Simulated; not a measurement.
# Tb2As2, PBE +U: a self-consistent calculation at fixed positions

Program: an electronic-structure code (development build), plane waves with its own PAW datasets. The cell is a known structure type with other elements put in, at an estimated volume. It was generated, and needn't be a real material.

## Input

Lengths are in Å, energies in eV and positions fractional. Keys for the starting density, mixing and convergence are left out.

```yaml
crystal:
  lattice:
    - [5.78745341, 2.8937267, 2.8937267]
    - [2.8937267, 5.78745341, 2.8937267]
    - [2.8937267, 2.8937267, 5.78745341]
  atoms:
    - { symbol: Tb, position: [0.0, 0.0, 0.0], spin: 6.0 }
    - { symbol: Tb, position: [0.5, 0.5, 0.5], spin: -6.0 }
    - { symbol: As, position: [0.25, 0.25, 0.25] }
    - { symbol: As, position: [0.75, 0.75, 0.75] }
kpoints:
  mp_grid: { grid: [5, 5, 5], shift: [0.5, 0.5, 0.5] }
magnetization:
  spin_polarized: true
scf:
  occupations: { method: fermi_dirac, width: 0.0186 }
hamiltonian:
  pseudopotentials: { kind: paw }
  xc: pbe
  hubbard:
    projectors: all-electron-ortho-atomic
    sites: [{ species: Tb, l: f, u_eff: 4.74 }]
basis:
  ecutwfc: 420
```

## Result

- Free energy: -29605.0984 eV per cell, -7401.2746 eV per atom (its zero depends on the PAW datasets)
- Energy extrapolated to zero smearing: -29605.0979 eV per cell
- Valence electrons: 68
- k-points at the start of the run: 19
- Spin: collinear
- Total spin moment of the cell: about 0.0 μB

Electrons near each atom are the smooth valence density's integral over a sphere (radii in Å: Tb 1.40, As 1.40). The spheres may overlap, only waves up to 11 Å⁻¹ are summed, and the values aren't ionic charges. The spin moments are the program's own, from other spheres that don't overlap.

| Atom | Electrons | Spin moment, μB |
|---|---|---|
| Tb 1 | 16.69 | 6.02 |
| Tb 2 | 16.69 | -6.02 |
| As 3 | 14.27 | 0.00 |
| As 4 | 14.27 | 0.00 |

Long-wave Fourier components of the smooth valence density, as its integral over the cell times exp(-iG·r), in electrons:

| h k l | d, Å | Re | Im |
|---|---|---|---|
| 0 1 1 | 3.341 | 3.10 | 0.00 |
| 1 0 1 | 3.341 | 3.10 | 0.00 |
| 1 1 0 | 3.341 | 3.10 | 0.00 |
| 2 2 2 | 3.341 | 3.11 | 0.00 |
| 1 1 2 | 2.894 | 42.0 | 0.00 |
| 1 2 1 | 2.894 | 42.0 | 0.00 |
| 2 1 1 | 2.894 | 42.0 | 0.00 |
| 0 1 -1 | 2.046 | 30.2 | 0.00 |
| 1 0 -1 | 2.046 | 30.2 | 0.00 |
| 1 -1 0 | 2.046 | 30.2 | 0.00 |
| 2 3 3 | 2.046 | 30.2 | 0.00 |
| 3 2 3 | 2.046 | 30.2 | 0.00 |
| 3 3 2 | 2.046 | 30.2 | 0.00 |
| 0 0 2 | 1.745 | 0.21 | 0.00 |

This state isn't known to be the ground state. An open f shell has many self-consistent states, and a run often ends in a higher one.
